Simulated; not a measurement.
# Cl6RbAgCs2, a composed functional: a self-consistent calculation at fixed positions

Program: an electronic-structure code (development build), plane waves with its own PAW datasets. The cell is a known structure type with other elements put in, at an estimated volume. It was generated, and needn't be a real material.

## Input

Lengths are in Å, energies in eV and positions fractional. Keys for the starting density, mixing and convergence are left out.

```yaml
crystal:
  lattice:
    - [0.0, 5.193696, 5.193696]
    - [5.193696, 0.0, 5.193696]
    - [5.193696, 5.193696, 0.0]
  atoms:
    - { symbol: Cl, position: [0.77, 0.23, 0.23] }
    - { symbol: Cl, position: [0.23, 0.77, 0.23] }
    - { symbol: Cl, position: [0.23, 0.77, 0.77] }
    - { symbol: Cl, position: [0.77, 0.23, 0.77] }
    - { symbol: Cl, position: [0.23, 0.23, 0.77] }
    - { symbol: Cl, position: [0.77, 0.77, 0.23] }
    - { symbol: Rb, position: [0.5, 0.5, 0.5] }
    - { symbol: Ag, position: [0.0, 0.0, 0.0] }
    - { symbol: Cs, position: [0.25, 0.25, 0.25] }
    - { symbol: Cs, position: [0.75, 0.75, 0.75] }
kpoints:
  mp_grid: { grid: [3, 3, 3], shift: [0.0, 0.0, 0.0] }
magnetization:
  spin_polarized: false
scf:
  occupations: { method: fermi_dirac }
  lower_state_search: "off"
hamiltonian:
  pseudopotentials: { kind: paw }
  xc: { exchange: rpbe, correlation: lda }
basis:
  ecutwfc: 420
```

## Result

- Free energy: -29074.7253 eV per cell, -2907.4725 eV per atom (its zero depends on the PAW datasets)
- Energy extrapolated to zero smearing: -29074.6333 eV per cell
- Valence electrons: 88
- k-points at the start of the run: 4
- Spin: not polarised

Electrons near each atom are the smooth valence density's integral over a sphere (radii in Å: Cl 1.28, Rb 1.40, Ag 1.40, Cs 1.40). The spheres may overlap, only waves up to 11 Å⁻¹ are summed, and the values aren't ionic charges.

| Atom | Electrons |
|---|---|
| Cl 1 | 6.30 |
| Cl 2 | 6.30 |
| Cl 3 | 6.30 |
| Cl 4 | 6.30 |
| Cl 5 | 6.30 |
| Cl 6 | 6.30 |
| Rb 7 | 7.63 |
| Ag 8 | 18.27 |
| Cs 9 | 6.72 |
| Cs 10 | 6.72 |

Long-wave Fourier components of the smooth valence density, as its integral over the cell times exp(-iG·r), in electrons:

| h k l | d, Å | Re | Im |
|---|---|---|---|
| 0 0 1 | 5.997 | 14.2 | 0.00 |
| 0 1 0 | 5.997 | 14.2 | 0.00 |
| 1 0 0 | 5.997 | 14.2 | 0.00 |
| 1 1 1 | 5.997 | 14.2 | 0.00 |
| 0 1 1 | 5.194 | 22.5 | 0.00 |
| 1 0 1 | 5.194 | 22.5 | 0.00 |
| 1 1 0 | 5.194 | 22.5 | 0.00 |
| 0 1 -1 | 3.672 | 19.2 | 0.00 |
| 1 0 -1 | 3.672 | 19.2 | 0.00 |
| 1 1 2 | 3.672 | 19.2 | 0.00 |
| 1 2 1 | 3.672 | 19.2 | 0.00 |
| 1 -1 0 | 3.672 | 19.2 | 0.00 |
| 2 1 1 | 3.672 | 19.2 | 0.00 |
| 0 1 2 | 3.132 | 7.55 | 0.00 |

This state isn't known to be the ground state.
